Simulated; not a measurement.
# Pb2Nb6, PBE: a self-consistent calculation at fixed positions

Program: an electronic-structure code (development build), plane waves with its own PAW datasets. The cell matches entry 1522362 of the Crystallography Open Database, at 1.027 times its volume per atom.

## Input

Lengths are in Å, energies in eV and positions fractional. Keys for the starting density, mixing and convergence are left out.

```yaml
crystal:
  lattice:
    - [5.366367, 0.0, 0.0]
    - [0.0, 5.366367, 0.0]
    - [0.0, 0.0, 5.366367]
  atoms:
    - { symbol: Pb, position: [0.0, 0.0, 0.0] }
    - { symbol: Pb, position: [0.5, 0.5, 0.5] }
    - { symbol: Nb, position: [0.25, 0.0, 0.5] }
    - { symbol: Nb, position: [0.5, 0.75, 0.0] }
    - { symbol: Nb, position: [0.75, 0.0, 0.5] }
    - { symbol: Nb, position: [0.5, 0.25, 0.0] }
    - { symbol: Nb, position: [0.0, 0.5, 0.75] }
    - { symbol: Nb, position: [0.0, 0.5, 0.25] }
kpoints:
  mp_grid: { grid: [4, 4, 4], shift: [0.0, 0.0, 0.0] }
magnetization:
  spin_polarized: false
scf:
  occupations: { method: fermi_dirac }
  lower_state_search: "off"
hamiltonian:
  pseudopotentials: { kind: paw }
  xc: pbe
basis:
  ecutwfc: 420
```

## Result

- Free energy: -51125.8086 eV per cell, -6390.7261 eV per atom (its zero depends on the PAW datasets)
- Energy extrapolated to zero smearing: -51125.6562 eV per cell
- Valence electrons: 106
- k-points at the start of the run: 10
- Spin: not polarised

Electrons near each atom are the smooth valence density's integral over a sphere (radii in Å: Pb 1.40, Nb 1.40). The spheres may overlap, only waves up to 11 Å⁻¹ are summed, and the values aren't ionic charges.

| Atom | Electrons |
|---|---|
| Pb 1 | 12.38 |
| Pb 2 | 12.38 |
| Nb 3 | 11.38 |
| Nb 4 | 11.38 |
| Nb 5 | 11.38 |
| Nb 6 | 11.38 |
| Nb 7 | 11.38 |
| Nb 8 | 11.38 |

Long-wave Fourier components of the smooth valence density, as its integral over the cell times exp(-iG·r), in electrons:

| h k l | d, Å | Re | Im |
|---|---|---|---|
| 0 1 1 | 3.795 | 1.45 | 0.00 |
| 0 1 -1 | 3.795 | 1.45 | 0.00 |
| 1 0 1 | 3.795 | 1.45 | 0.00 |
| 1 0 -1 | 3.795 | 1.45 | 0.00 |
| 1 1 0 | 3.795 | 1.45 | 0.00 |
| 1 -1 0 | 3.795 | 1.45 | 0.00 |
| 0 0 2 | 2.683 | 25.1 | 0.00 |
| 0 2 0 | 2.683 | 25.1 | 0.00 |
| 2 0 0 | 2.683 | 25.1 | 0.00 |
| 0 1 2 | 2.400 | 20.0 | 0.00 |
| 0 1 -2 | 2.400 | 20.0 | 0.00 |
| 0 2 1 | 2.400 | -20.0 | 0.00 |
| 0 2 -1 | 2.400 | -20.0 | 0.00 |
| 1 0 2 | 2.400 | -20.0 | 0.00 |

This state isn't known to be the ground state.
